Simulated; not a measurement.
# Ga2Na2P4K4, r2SCAN: a self-consistent calculation at fixed positions

Program: an electronic-structure code (development build), plane waves with its own PAW datasets. The cell matches entry 8104512 of the Crystallography Open Database, at 0.998 times its volume per atom.

## Input

Lengths are in Å, energies in eV and positions fractional. Keys for the starting density, mixing and convergence are left out.

```yaml
crystal:
  lattice:
    - [0.0, 0.0, 6.396383]
    - [6.60823, 0.0, 0.0]
    - [3.304115, 7.239774, -3.198191]
  atoms:
    - { symbol: Ga, position: [0.75, 0.5, 0.0] }
    - { symbol: Ga, position: [0.25, 0.5, 0.0] }
    - { symbol: Na, position: [0.25, 0.0, 0.0] }
    - { symbol: Na, position: [0.75, 0.0, 0.0] }
    - { symbol: P, position: [0.59198, 0.60648, 0.18396] }
    - { symbol: P, position: [0.40802, 0.39352, 0.81604] }
    - { symbol: P, position: [0.90802, 0.79044, 0.81604] }
    - { symbol: P, position: [0.09198, 0.20956, 0.18396] }
    - { symbol: K, position: [0.82476, 0.41737, 0.64952] }
    - { symbol: K, position: [0.17524, 0.58263, 0.35048] }
    - { symbol: K, position: [0.67524, 0.06689, 0.35048] }
    - { symbol: K, position: [0.32476, 0.93311, 0.64952] }
kpoints:
  mp_grid: { grid: [3, 3, 3], shift: [0.0, 0.0, 0.5] }
magnetization:
  spin_polarized: false
scf:
  occupations: { method: fermi_dirac }
  lower_state_search: "off"
hamiltonian:
  pseudopotentials: { kind: paw }
  xc: r2scan
basis:
  ecutwfc: 500
```

## Result

- Free energy: -19771.5658 eV per cell, -1647.6305 eV per atom (its zero depends on the PAW datasets)
- Energy extrapolated to zero smearing: -19771.5658 eV per cell
- Valence electrons: 100
- k-points at the start of the run: 8
- Spin: not polarised

Electrons near each atom are the smooth valence density's integral over a sphere (radii in Å: Ga 1.40, Na 1.40, P 1.39, K 1.40). The spheres may overlap, only waves up to 11 Å⁻¹ are summed, and the values aren't ionic charges.

| Atom | Electrons |
|---|---|
| Ga 1 | 12.10 |
| Ga 2 | 12.10 |
| Na 3 | 8.35 |
| Na 4 | 8.35 |
| P 5 | 4.49 |
| P 6 | 4.49 |
| P 7 | 4.49 |
| P 8 | 4.49 |
| K 9 | 7.83 |
| K 10 | 7.83 |
| K 11 | 7.83 |
| K 12 | 7.83 |

Long-wave Fourier components of the smooth valence density, as its integral over the cell times exp(-iG·r), in electrons:

| h k l | d, Å | Re | Im |
|---|---|---|---|
| 0 0 1 | 7.240 | 29.3 | 0.00 |
| 0 1 0 | 6.012 | -10.7 | 0.00 |
| 0 1 1 | 6.012 | -10.7 | 0.00 |
| 0 1 2 | 3.898 | -6.09 | 0.00 |
| 0 1 -1 | 3.898 | -6.09 | 0.00 |
| 1 1 1 | 3.880 | 9.53 | 0.00 |
| 1 -1 0 | 3.880 | -9.53 | 0.00 |
| 1 -1 -2 | 3.880 | 9.53 | 0.00 |
| 1 1 -1 | 3.880 | -9.53 | 0.00 |
| 0 0 2 | 3.620 | 19.8 | 0.00 |
| 0 2 1 | 3.304 | 3.94 | 0.00 |
| 2 0 -1 | 3.198 | -2.34 | 0.00 |
| 0 2 0 | 3.006 | 40.9 | 0.00 |
| 0 2 2 | 3.006 | 40.9 | 0.00 |

This state isn't known to be the ground state.
